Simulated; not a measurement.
# K2RhF2, LDA with spin-orbit coupling: a self-consistent calculation at fixed positions

Program: an electronic-structure code (development build), plane waves with its own PAW datasets. The cell is a known structure type with other elements put in, then strained and with its atoms displaced. It was generated, and needn't be a real material.

## Input

Lengths are in Å, energies in eV and positions fractional. Keys for the starting density, mixing and convergence are left out.

```yaml
crystal:
  lattice:
    - [-0.010393, 4.14068, -0.027372]
    - [4.107383, -0.010393, -0.013282]
    - [2.070065, 2.109595, -6.725352]
  atoms:
    - { symbol: K, position: [0.64605, 0.628554, 0.684041] }
    - { symbol: K, position: [0.32471, 0.29639, 0.298269] }
    - { symbol: Rh, position: [0.00504, 0.001384, 0.000666], spin: 1, spin_axis: [0.10068, 0.88388, 0.45676] }
    - { symbol: F, position: [0.870152, 0.890033, 0.270397] }
    - { symbol: F, position: [0.168274, 0.116201, 0.740546] }
kpoints:
  mp_grid: { grid: [5, 5, 3], shift: [0.5, 0.5, 0.5] }
magnetization:
  noncollinear: true
  spin_orbit: true
scf:
  occupations: { method: fermi_dirac }
hamiltonian:
  pseudopotentials: { kind: paw_fr }
  xc: lda
basis:
  ecutwfc: 420
```

## Result

- Free energy: -10860.0934 eV per cell, -2172.0187 eV per atom (its zero depends on the PAW datasets)
- Energy extrapolated to zero smearing: -10860.0183 eV per cell
- Valence electrons: 49
- k-points at the start of the run: 75
- Spin: spinor wavefunctions
- Total spin moment of the cell: about (0.0, 0.0, 0.8) μB

Electrons near each atom are the smooth valence density's integral over a sphere (radii in Å: K 1.40, Rh 1.40, F 0.96). The spheres may overlap, only waves up to 11 Å⁻¹ are summed, and the values aren't ionic charges. The spin moments are the program's own, under a smooth weight round each atom that overlaps its neighbours', so an atom can show some of a neighbour's spin and they needn't add up to the total.

| Atom | Electrons | Spin moment (x, y, z), μB |
|---|---|---|
| K 1 | 7.82 | 0.00, 0.00, 0.00 |
| K 2 | 7.83 | 0.00, 0.00, 0.00 |
| Rh 3 | 16.98 | -0.03, 0.01, 0.59 |
| F 4 | 6.77 | -0.01, 0.00, 0.11 |
| F 5 | 6.81 | -0.01, 0.00, 0.13 |

Long-wave Fourier components of the smooth valence density, as its integral over the cell times exp(-iG·r), in electrons:

| h k l | d, Å | Re | Im |
|---|---|---|---|
| 0 0 1 | 6.705 | 9.03 | -0.34 |
| 1 0 1 | 3.971 | 14.5 | -2.98 |
| 1 0 0 | 3.941 | 13.4 | -1.86 |
| 0 1 1 | 3.934 | 12.4 | -2.80 |
| 0 1 0 | 3.920 | 16.0 | -1.74 |
| 0 0 2 | 3.352 | -7.68 | -0.23 |
| 1 0 2 | 3.058 | 12.5 | 3.09 |
| 0 1 2 | 3.034 | 10.4 | 3.95 |
| 1 0 -1 | 3.018 | 11.3 | 0.90 |
| 0 1 -1 | 3.014 | 12.6 | 1.64 |
| 1 -1 0 | 2.923 | 30.5 | -2.70 |
| 1 1 1 | 2.909 | 29.9 | 1.30 |
| 1 -1 1 | 2.684 | 7.30 | -0.12 |
| 1 1 2 | 2.682 | 6.38 | -1.14 |

This state isn't known to be the ground state.
